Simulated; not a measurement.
# Cl8Al4, r2SCAN: a self-consistent calculation at fixed positions

Program: an electronic-structure code (development build), plane waves with its own PAW datasets. The cell is a known structure type with other elements put in, at an estimated volume. It was generated, and needn't be a real material.

## Input

Lengths are in Å, energies in eV and positions fractional. Keys for the starting density, mixing and convergence are left out.

```yaml
crystal:
  lattice:
    - [6.884743, 0.0, 0.0]
    - [0.187159, 6.700567, 0.0]
    - [-1.972599, -0.448367, 6.240187]
  atoms:
    - { symbol: Cl, position: [0.301, 0.218, 0.164] }
    - { symbol: Cl, position: [0.699, 0.782, 0.836] }
    - { symbol: Al, position: [0.0954, 0.236, 0.3811] }
    - { symbol: Al, position: [0.9046, 0.764, 0.6189] }
    - { symbol: Cl, position: [0.823, 0.272, 0.101] }
    - { symbol: Cl, position: [0.177, 0.728, 0.899] }
    - { symbol: Cl, position: [0.372, 0.192, 0.668] }
    - { symbol: Cl, position: [0.628, 0.808, 0.332] }
    - { symbol: Cl, position: [0.896, 0.256, 0.588] }
    - { symbol: Cl, position: [0.104, 0.744, 0.412] }
    - { symbol: Al, position: [0.4709, 0.5079, 0.2619] }
    - { symbol: Al, position: [0.5291, 0.4921, 0.7381] }
kpoints:
  mp_grid: { grid: [3, 3, 3], shift: [0.5, 0.0, 0.0] }
magnetization:
  spin_polarized: false
scf:
  occupations: { method: cold, width: 0.1807 }
  lower_state_search: "off"
hamiltonian:
  pseudopotentials: { kind: paw }
  xc: r2scan
basis:
  ecutwfc: 500
```

## Result

- Free energy: -10841.1911 eV per cell, -903.4326 eV per atom (its zero depends on the PAW datasets)
- Energy extrapolated to zero smearing: -10841.1929 eV per cell
- Valence electrons: 68
- k-points at the start of the run: 14
- Spin: not polarised

Electrons near each atom are the smooth valence density's integral over a sphere (radii in Å: Cl 1.28, Al 1.40). The spheres may overlap, only waves up to 11 Å⁻¹ are summed, and the values aren't ionic charges.

| Atom | Electrons |
|---|---|
| Cl 1 | 6.32 |
| Cl 2 | 6.32 |
| Al 3 | 2.29 |
| Al 4 | 2.29 |
| Cl 5 | 6.26 |
| Cl 6 | 6.26 |
| Cl 7 | 6.33 |
| Cl 8 | 6.33 |
| Cl 9 | 6.27 |
| Cl 10 | 6.27 |
| Al 11 | 1.99 |
| Al 12 | 1.99 |

Long-wave Fourier components of the smooth valence density, as its integral over the cell times exp(-iG·r), in electrons:

| h k l | d, Å | Re | Im |
|---|---|---|---|
| 0 1 0 | 6.683 | 0.82 | 0.00 |
| 1 0 0 | 6.566 | 1.93 | 0.00 |
| 0 0 1 | 6.240 | -3.16 | 0.00 |
| 1 0 -1 | 5.403 | -1.73 | 0.00 |
| 0 1 -1 | 4.734 | 1.09 | 0.00 |
| 1 1 0 | 4.696 | -3.68 | 0.00 |
| 1 -1 0 | 4.672 | 1.34 | 0.00 |
| 0 1 1 | 4.406 | -4.01 | 0.00 |
| 1 1 -1 | 4.345 | 4.16 | 0.00 |
| 1 -1 -1 | 4.072 | -3.77 | 0.00 |
| 1 0 1 | 3.968 | -2.45 | 0.00 |
| 1 -1 1 | 3.478 | 1.48 | 0.00 |
| 1 1 1 | 3.350 | -0.47 | 0.00 |
| 2 0 -1 | 3.348 | -6.15 | 0.00 |

This state isn't known to be the ground state.
